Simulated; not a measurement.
# ZrRh3B2, r2SCAN: a self-consistent calculation at fixed positions

Program: an electronic-structure code (development build), plane waves with its own PAW datasets. The cell is a known structure type with other elements put in, at an estimated volume. It was generated, and needn't be a real material.

## Input

Lengths are in Å, energies in eV and positions fractional. Keys for the starting density, mixing and convergence are left out.

```yaml
crystal:
  lattice:
    - [2.510721, 4.348694, 0.0]
    - [-2.510721, 4.348694, 0.0]
    - [0.0, 0.0, 3.142144]
  atoms:
    - { symbol: Zr, position: [0.0, 0.0, 0.0] }
    - { symbol: Rh, position: [0.5, 0.5, 0.5] }
    - { symbol: Rh, position: [0.5, 0.0, 0.5] }
    - { symbol: Rh, position: [0.0, 0.5, 0.5] }
    - { symbol: B, position: [0.3333, 0.3334, 0.0] }
    - { symbol: B, position: [0.6666, 0.6667, 0.0] }
kpoints:
  mp_grid: { grid: [4, 4, 6], shift: [0.0, 0.0, 0.5] }
magnetization:
  spin_polarized: false
scf:
  occupations: { method: fermi_dirac }
  lower_state_search: "off"
hamiltonian:
  pseudopotentials: { kind: paw }
  xc: r2scan
basis:
  ecutwfc: 500
```

## Result

- Free energy: -23757.1628 eV per cell, -3959.5271 eV per atom (its zero depends on the PAW datasets)
- Energy extrapolated to zero smearing: -23757.1139 eV per cell
- Valence electrons: 69
- k-points at the start of the run: 21
- Spin: not polarised

Electrons near each atom are the smooth valence density's integral over a sphere (radii in Å: Zr 1.40, Rh 1.40, B 1.15). The spheres may overlap, only waves up to 11 Å⁻¹ are summed, and the values aren't ionic charges.

| Atom | Electrons |
|---|---|
| Zr 1 | 10.02 |
| Rh 2 | 17.14 |
| Rh 3 | 17.14 |
| Rh 4 | 17.14 |
| B 5 | 3.31 |
| B 6 | 3.31 |

Long-wave Fourier components of the smooth valence density, as its integral over the cell times exp(-iG·r), in electrons:

| h k l | d, Å | Re | Im |
|---|---|---|---|
| 0 1 0 | 4.349 | -7.27 | 0.00 |
| 1 0 0 | 4.349 | -7.27 | 0.00 |
| 1 1 0 | 4.349 | -7.27 | 0.00 |
| 0 0 1 | 3.142 | -24.3 | 0.00 |
| 0 1 1 | 2.547 | 12.8 | 0.00 |
| 0 1 -1 | 2.547 | 12.8 | 0.00 |
| 1 0 1 | 2.547 | 12.8 | 0.00 |
| 1 0 -1 | 2.547 | 12.8 | 0.00 |
| 1 1 1 | 2.547 | 12.8 | 0.00 |
| 1 1 -1 | 2.547 | 12.8 | 0.00 |
| 1 -1 0 | 2.511 | -2.53 | 0.00 |
| 1 2 0 | 2.511 | -2.53 | 0.00 |
| 2 1 0 | 2.511 | -2.53 | 0.00 |
| 0 2 0 | 2.174 | 25.6 | 0.00 |

This state isn't known to be the ground state.
